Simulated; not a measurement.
# Ge8Li4Ca4, a composed functional: a self-consistent calculation at fixed positions

Program: an electronic-structure code (development build), plane waves with its own PAW datasets. The cell is strained, with displaced atoms. It was generated, and needn't be a real material.

## Input

Lengths are in Å, energies in eV and positions fractional. Keys for the starting density, mixing and convergence are left out.

```yaml
crystal:
  lattice:
    - [7.92882, 0.150789, 0.147843]
    - [0.073432, 3.972392, 0.044372]
    - [0.197307, 0.1216, 10.86575]
  atoms:
    - { symbol: Ge, position: [0.645985, 0.308811, 0.676964] }
    - { symbol: Ge, position: [0.864422, 0.756188, 0.149147] }
    - { symbol: Ge, position: [0.129273, 0.217771, 0.845279] }
    - { symbol: Ge, position: [0.346046, 0.77347, 0.324275] }
    - { symbol: Li, position: [0.988435, 0.207197, 0.614991] }
    - { symbol: Li, position: [0.495607, 0.735034, 0.104229] }
    - { symbol: Li, position: [0.523432, 0.234671, 0.866125] }
    - { symbol: Li, position: [0.995814, 0.735315, 0.368039] }
    - { symbol: Ge, position: [0.239722, 0.273925, 0.432725] }
    - { symbol: Ge, position: [0.261422, 0.653561, 0.931223] }
    - { symbol: Ge, position: [0.74261, 0.231207, 0.052094] }
    - { symbol: Ge, position: [0.760632, 0.752227, 0.569129] }
    - { symbol: Ca, position: [0.097176, 0.266756, 0.136379] }
    - { symbol: Ca, position: [0.378859, 0.769724, 0.617044] }
    - { symbol: Ca, position: [0.642791, 0.206565, 0.343537] }
    - { symbol: Ca, position: [0.866768, 0.748059, 0.853851] }
kpoints:
  mp_grid: { grid: [3, 5, 2], shift: [0.0, 0.5, 0.5] }
magnetization:
  spin_polarized: false
scf:
  occupations: { method: fermi_dirac }
  lower_state_search: "off"
hamiltonian:
  pseudopotentials: { kind: paw }
  xc: { exchange: r2scan, correlation: pbe }
basis:
  ecutwfc: 500
```

## Result

- Free energy: -42533.6899 eV per cell, -2658.3556 eV per atom (its zero depends on the PAW datasets)
- Energy extrapolated to zero smearing: -42533.6232 eV per cell
- Valence electrons: 164
- k-points at the start of the run: 15
- Spin: not polarised

Electrons near each atom are the smooth valence density's integral over a sphere (radii in Å: Ge 1.40, Li 1.40, Ca 1.40). The spheres may overlap, only waves up to 11 Å⁻¹ are summed, and the values aren't ionic charges.

| Atom | Electrons |
|---|---|
| Ge 1 | 13.17 |
| Ge 2 | 13.20 |
| Ge 3 | 13.11 |
| Ge 4 | 13.07 |
| Li 5 | 2.64 |
| Li 6 | 2.62 |
| Li 7 | 2.86 |
| Li 8 | 2.68 |
| Ge 9 | 13.05 |
| Ge 10 | 13.05 |
| Ge 11 | 13.10 |
| Ge 12 | 13.07 |
| Ca 13 | 8.53 |
| Ca 14 | 8.42 |
| Ca 15 | 8.38 |
| Ca 16 | 8.46 |

Long-wave Fourier components of the smooth valence density, as its integral over the cell times exp(-iG·r), in electrons:

| h k l | d, Å | Re | Im |
|---|---|---|---|
| 0 0 1 | 10.858 | 3.85 | 0.82 |
| 1 0 0 | 7.921 | 3.73 | 2.89 |
| 1 0 1 | 6.512 | 17.9 | 1.43 |
| 1 0 -1 | 6.292 | 25.6 | 3.72 |
| 0 0 2 | 5.429 | 5.89 | 0.75 |
| 1 0 2 | 4.556 | 47.0 | -1.64 |
| 1 0 -2 | 4.404 | -42.7 | -1.49 |
| 0 1 0 | 3.970 | -4.10 | -0.63 |
| 2 0 0 | 3.960 | -43.9 | 0.68 |
| 2 0 1 | 3.765 | 17.7 | -1.53 |
| 0 1 1 | 3.754 | 3.37 | -8.86 |
| 0 1 -1 | 3.703 | -9.42 | 2.08 |
| 2 0 -1 | 3.678 | -11.5 | -0.90 |
| 0 0 3 | 3.619 | 2.21 | 2.81 |

This state isn't known to be the ground state.
